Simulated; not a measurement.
# ClHg, a composed functional: a self-consistent calculation at fixed positions

Program: an electronic-structure code (development build), plane waves with its own PAW datasets. The cell is a known structure type with other elements put in, at an estimated volume. It was generated, and needn't be a real material.

## Input

Lengths are in Å, energies in eV and positions fractional. Keys for the starting density, mixing and convergence are left out.

```yaml
crystal:
  lattice:
    - [0.0, 2.968006, 2.968006]
    - [2.968006, 0.0, 2.968006]
    - [2.968006, 2.968006, 0.0]
  atoms:
    - { symbol: Cl, position: [0.5, 0.5, 0.5] }
    - { symbol: Hg, position: [0.0, 0.0, 0.0] }
kpoints:
  mp_grid: { grid: [3, 3, 3], shift: [0, 0, 0] }
magnetization:
  spin_polarized: false
scf:
  occupations: { method: fermi_dirac, width: 0.1279 }
hamiltonian:
  pseudopotentials: { kind: paw }
  xc: { exchange: pbe, correlation: pbe, exx: { coeff: 0.42 } }
basis:
  ecutwfc: 420
```

## Result

The hybrid ran on the mesh above. Its free energy and density were then corrected to a 5×5×5 mesh, by adding the change that a PBE run showed between the two meshes.

- Free energy: -14895.0287 eV per cell, -7447.5143 eV per atom (its zero depends on the PAW datasets)
- Valence electrons: 27
- k-points at the start of the run: 4
- Spin: not polarised

Electrons near each atom are the smooth valence density's integral over a sphere (radii in Å: Cl 1.28, Hg 1.40). The spheres may overlap, only waves up to 11 Å⁻¹ are summed, and the values aren't ionic charges.

| Atom | Electrons |
|---|---|
| Cl 1 | 6.15 |
| Hg 2 | 18.38 |

Long-wave Fourier components of the smooth valence density, as the integral over the cell of the density times exp(-iG·r), in electrons:

| h k l | d, Å | Re | Im |
|---|---|---|---|
| 0 0 1 | 3.427 | 9.68 | 0.00 |
| 0 1 0 | 3.427 | 9.68 | 0.00 |
| 1 0 0 | 3.427 | 9.68 | 0.00 |
| 1 1 1 | 3.427 | 9.68 | 0.00 |
| 0 1 1 | 2.968 | 15.9 | 0.00 |
| 1 0 1 | 2.968 | 15.9 | 0.00 |
| 1 1 0 | 2.968 | 15.9 | 0.00 |
| 0 1 -1 | 2.099 | 10.0 | 0.00 |
| 1 0 -1 | 2.099 | 10.0 | 0.00 |
| 1 1 2 | 2.099 | 10.0 | 0.00 |
| 1 2 1 | 2.099 | 10.0 | 0.00 |
| 1 -1 0 | 2.099 | 10.0 | 0.00 |
| 2 1 1 | 2.099 | 10.0 | 0.00 |
| 0 1 2 | 1.790 | 5.65 | 0.00 |

A later search on this cell and these settings reached a state 33 meV per atom lower, so the state above isn't the ground state.
